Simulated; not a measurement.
# S4Ba2Ru2, PBE: a self-consistent calculation at fixed positions

Program: an electronic-structure code (development build), plane waves with its own PAW datasets. The cell is a known structure type with other elements put in, then strained and with its atoms displaced. It was generated, and needn't be a real material.

## Input

Lengths are in Å, energies in eV and positions fractional. Keys for the starting density, mixing and convergence are left out.

```yaml
crystal:
  lattice:
    - [4.468942, -0.058363, -0.034216]
    - [-0.058363, 4.630419, -0.010565]
    - [-0.068687, -0.021209, 9.252136]
  atoms:
    - { symbol: S, position: [0.78322, 0.242955, 0.505769] }
    - { symbol: S, position: [0.262281, 0.762834, 0.505958] }
    - { symbol: S, position: [0.248613, 0.246554, 0.157615] }
    - { symbol: S, position: [0.761821, 0.739915, 0.849431] }
    - { symbol: Ba, position: [0.2572, 0.259576, 0.802491] }
    - { symbol: Ba, position: [0.750165, 0.728341, 0.202503] }
    - { symbol: Ru, position: [0.261019, 0.246761, 0.420665] }
    - { symbol: Ru, position: [0.761454, 0.743512, 0.590961] }
kpoints:
  mp_grid: { grid: [4, 4, 2], shift: [0.5, 0.5, 0.5] }
magnetization:
  spin_polarized: false
scf:
  occupations: { method: fermi_dirac }
  lower_state_search: "off"
hamiltonian:
  pseudopotentials: { kind: paw }
  xc: pbe
basis:
  ecutwfc: 420
```

## Result

- Free energy: -27272.6337 eV per cell, -3409.0792 eV per atom (its zero depends on the PAW datasets)
- Energy extrapolated to zero smearing: -27272.4911 eV per cell
- Valence electrons: 76
- k-points at the start of the run: 16
- Spin: not polarised

Electrons near each atom are the smooth valence density's integral over a sphere (radii in Å: S 1.32, Ba 1.40, Ru 1.40). The spheres may overlap, only waves up to 11 Å⁻¹ are summed, and the values aren't ionic charges.

| Atom | Electrons |
|---|---|
| S 1 | 5.57 |
| S 2 | 5.56 |
| S 3 | 5.33 |
| S 4 | 5.34 |
| Ba 5 | 7.36 |
| Ba 6 | 7.35 |
| Ru 7 | 15.26 |
| Ru 8 | 15.25 |

Long-wave Fourier components of the smooth valence density, as its integral over the cell times exp(-iG·r), in electrons:

| h k l | d, Å | Re | Im |
|---|---|---|---|
| 0 0 1 | 9.251 | -25.2 | 1.13 |
| 0 1 0 | 4.629 | -1.10 | -0.09 |
| 0 0 2 | 4.626 | 7.79 | -1.08 |
| 1 0 0 | 4.468 | 0.69 | -0.10 |
| 0 1 -1 | 4.148 | 8.02 | 0.69 |
| 0 1 1 | 4.132 | -9.43 | 0.18 |
| 1 0 -1 | 4.047 | 8.22 | -0.35 |
| 1 0 1 | 3.999 | -8.96 | 1.35 |
| 0 1 -2 | 3.280 | -16.0 | -1.66 |
| 0 1 2 | 3.264 | 18.0 | -0.76 |
| 1 -1 0 | 3.257 | 28.7 | -2.29 |
| 1 0 -2 | 3.238 | -16.5 | -0.06 |
| 1 0 2 | 3.189 | 17.0 | -2.45 |
| 1 1 0 | 3.174 | -27.9 | -0.30 |

This state isn't known to be the ground state.
